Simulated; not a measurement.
# NaBa2ReO6, revPBE: a self-consistent calculation at fixed positions

Program: an electronic-structure code (development build), plane waves with its own PAW datasets. The cell matches entry 1530581 of the Crystallography Open Database, at 1.044 times its volume per atom.

## Input

Lengths are in Å, energies in eV and positions fractional. Keys for the starting density, mixing and convergence are left out.

```yaml
crystal:
  lattice:
    - [0.0, 4.199296, 4.199296]
    - [4.199296, 0.0, 4.199296]
    - [4.199296, 4.199296, 0.0]
  atoms:
    - { symbol: Na, position: [0.5, 0.5, 0.5] }
    - { symbol: Ba, position: [0.25, 0.25, 0.25] }
    - { symbol: Ba, position: [0.75, 0.75, 0.75] }
    - { symbol: Re, position: [0.0, 0.0, 0.0] }
    - { symbol: O, position: [0.776, 0.224, 0.224] }
    - { symbol: O, position: [0.224, 0.776, 0.224] }
    - { symbol: O, position: [0.224, 0.776, 0.776] }
    - { symbol: O, position: [0.776, 0.224, 0.776] }
    - { symbol: O, position: [0.224, 0.224, 0.776] }
    - { symbol: O, position: [0.776, 0.776, 0.224] }
kpoints:
  mp_grid: { grid: [4, 4, 4], shift: [0.0, 0.0, 0.0] }
magnetization:
  spin_polarized: false
scf:
  occupations: { method: fermi_dirac, width: 0.031 }
  lower_state_search: "off"
hamiltonian:
  pseudopotentials: { kind: paw }
  xc: revpbe
basis:
  ecutwfc: 420
```

## Result

- Free energy: -27698.8195 eV per cell, -2769.8820 eV per atom (its zero depends on the PAW datasets)
- Energy extrapolated to zero smearing: -27698.8195 eV per cell
- Valence electrons: 80
- k-points at the start of the run: 8
- Spin: not polarised

Electrons near each atom are the smooth valence density's integral over a sphere (radii in Å: Na 1.40, Ba 1.40, Re 1.40, O 0.95). The spheres may overlap, only waves up to 11 Å⁻¹ are summed, and the values aren't ionic charges.

| Atom | Electrons |
|---|---|
| Na 1 | 8.54 |
| Ba 2 | 7.34 |
| Ba 3 | 7.34 |
| Re 4 | 15.04 |
| O 5 | 5.73 |
| O 6 | 5.73 |
| O 7 | 5.73 |
| O 8 | 5.73 |
| O 9 | 5.73 |
| O 10 | 5.73 |

Long-wave Fourier components of the smooth valence density, as its integral over the cell times exp(-iG·r), in electrons:

| h k l | d, Å | Re | Im |
|---|---|---|---|
| 0 0 1 | 4.849 | 8.83 | 0.00 |
| 0 1 0 | 4.849 | 8.83 | 0.00 |
| 1 0 0 | 4.849 | 8.83 | 0.00 |
| 1 1 1 | 4.849 | 8.83 | 0.00 |
| 0 1 1 | 4.199 | 18.1 | 0.00 |
| 1 0 1 | 4.199 | 18.1 | 0.00 |
| 1 1 0 | 4.199 | 18.1 | 0.00 |
| 0 1 -1 | 2.969 | 13.2 | 0.00 |
| 1 0 -1 | 2.969 | 13.2 | 0.00 |
| 1 1 2 | 2.969 | 13.2 | 0.00 |
| 1 2 1 | 2.969 | 13.2 | 0.00 |
| 1 -1 0 | 2.969 | 13.2 | 0.00 |
| 2 1 1 | 2.969 | 13.2 | 0.00 |
| 0 1 2 | 2.532 | -0.85 | 0.00 |

This state isn't known to be the ground state.
